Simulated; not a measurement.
# I3CsGeScMgBa2O6, r2SCAN: a self-consistent calculation at fixed positions

Program: an electronic-structure code (development build), plane waves with its own PAW datasets. The cell is a stack of two films. It was generated, and needn't be a real material.

## Input

Lengths are in Å, energies in eV and positions fractional. Keys for the starting density, mixing and convergence are left out.

```yaml
crystal:
  lattice:
    - [5.782378, 0.038028, 0.018432]
    - [0.032977, -5.902818, -0.024903]
    - [0.03357, 0.045775, 10.765235]
  atoms:
    - { symbol: I, position: [0.708128, 0.531765, 0.138035] }
    - { symbol: I, position: [0.728846, 0.008153, 0.425044] }
    - { symbol: I, position: [0.223233, 0.518278, 0.437093] }
    - { symbol: Cs, position: [0.232845, 0.999445, 0.144739] }
    - { symbol: Ge, position: [0.759835, 0.537683, 0.45179] }
    - { symbol: Sc, position: [0.573331, 0.593294, 0.672613] }
    - { symbol: Mg, position: [0.066259, 0.102251, 0.671657] }
    - { symbol: Ba, position: [0.571987, 0.09104, 0.863708] }
    - { symbol: Ba, position: [0.054781, 0.602526, 0.853261] }
    - { symbol: O, position: [0.33239, 0.825318, 0.671928] }
    - { symbol: O, position: [0.798178, 0.828066, 0.66682] }
    - { symbol: O, position: [0.796027, 0.347829, 0.668083] }
    - { symbol: O, position: [0.337168, 0.340584, 0.671962] }
    - { symbol: O, position: [0.552213, 0.582365, 0.842179] }
    - { symbol: O, position: [0.073967, 0.110005, 0.872761] }
kpoints:
  mp_grid: { grid: [3, 3, 2], shift: [0.0, 0.5, 0.0] }
magnetization:
  spin_polarized: false
scf:
  occupations: { method: fermi_dirac }
  lower_state_search: "off"
hamiltonian:
  pseudopotentials: { kind: paw }
  xc: r2scan
basis:
  ecutwfc: 500
```

## Result

- Free energy: -51988.6427 eV per cell, -3465.9095 eV per atom (its zero depends on the PAW datasets)
- Energy extrapolated to zero smearing: -51988.4219 eV per cell
- Valence electrons: 151
- k-points at the start of the run: 10
- Spin: not polarised

Electrons near each atom are the smooth valence density's integral over a sphere (radii in Å: I 1.40, Cs 1.40, Ge 1.40, Sc 1.40, Mg 1.40, Ba 1.40, O 0.95). The spheres may overlap, only waves up to 11 Å⁻¹ are summed, and the values aren't ionic charges.

| Atom | Electrons |
|---|---|
| I 1 | 15.08 |
| I 2 | 15.06 |
| I 3 | 15.06 |
| Cs 4 | 6.67 |
| Ge 5 | 12.54 |
| Sc 6 | 11.17 |
| Mg 7 | 9.14 |
| Ba 8 | 7.32 |
| Ba 9 | 7.34 |
| O 10 | 5.57 |
| O 11 | 5.61 |
| O 12 | 5.62 |
| O 13 | 5.55 |
| O 14 | 5.65 |
| O 15 | 5.54 |

Long-wave Fourier components of the smooth valence density, as its integral over the cell times exp(-iG·r), in electrons:

| h k l | d, Å | Re | Im |
|---|---|---|---|
| 0 0 1 | 10.765 | -29.0 | 25.3 |
| 0 1 0 | 5.903 | -21.7 | 6.77 |
| 1 0 0 | 5.782 | -4.43 | 21.7 |
| 0 0 2 | 5.382 | -2.82 | -0.91 |
| 0 1 -1 | 5.194 | 4.74 | -8.83 |
| 0 1 1 | 5.157 | 10.2 | 3.13 |
| 1 0 1 | 5.107 | 7.42 | -7.50 |
| 1 0 -1 | 5.081 | -10.6 | -6.36 |
| 1 -1 0 | 4.133 | 18.0 | -0.18 |
| 1 1 0 | 4.129 | 4.33 | -16.6 |
| 0 1 -2 | 3.994 | -7.72 | -3.13 |
| 0 1 2 | 3.961 | -4.88 | 4.75 |
| 1 0 2 | 3.952 | 5.56 | 11.0 |
| 1 0 -2 | 3.927 | 2.27 | 1.01 |

This state isn't known to be the ground state.
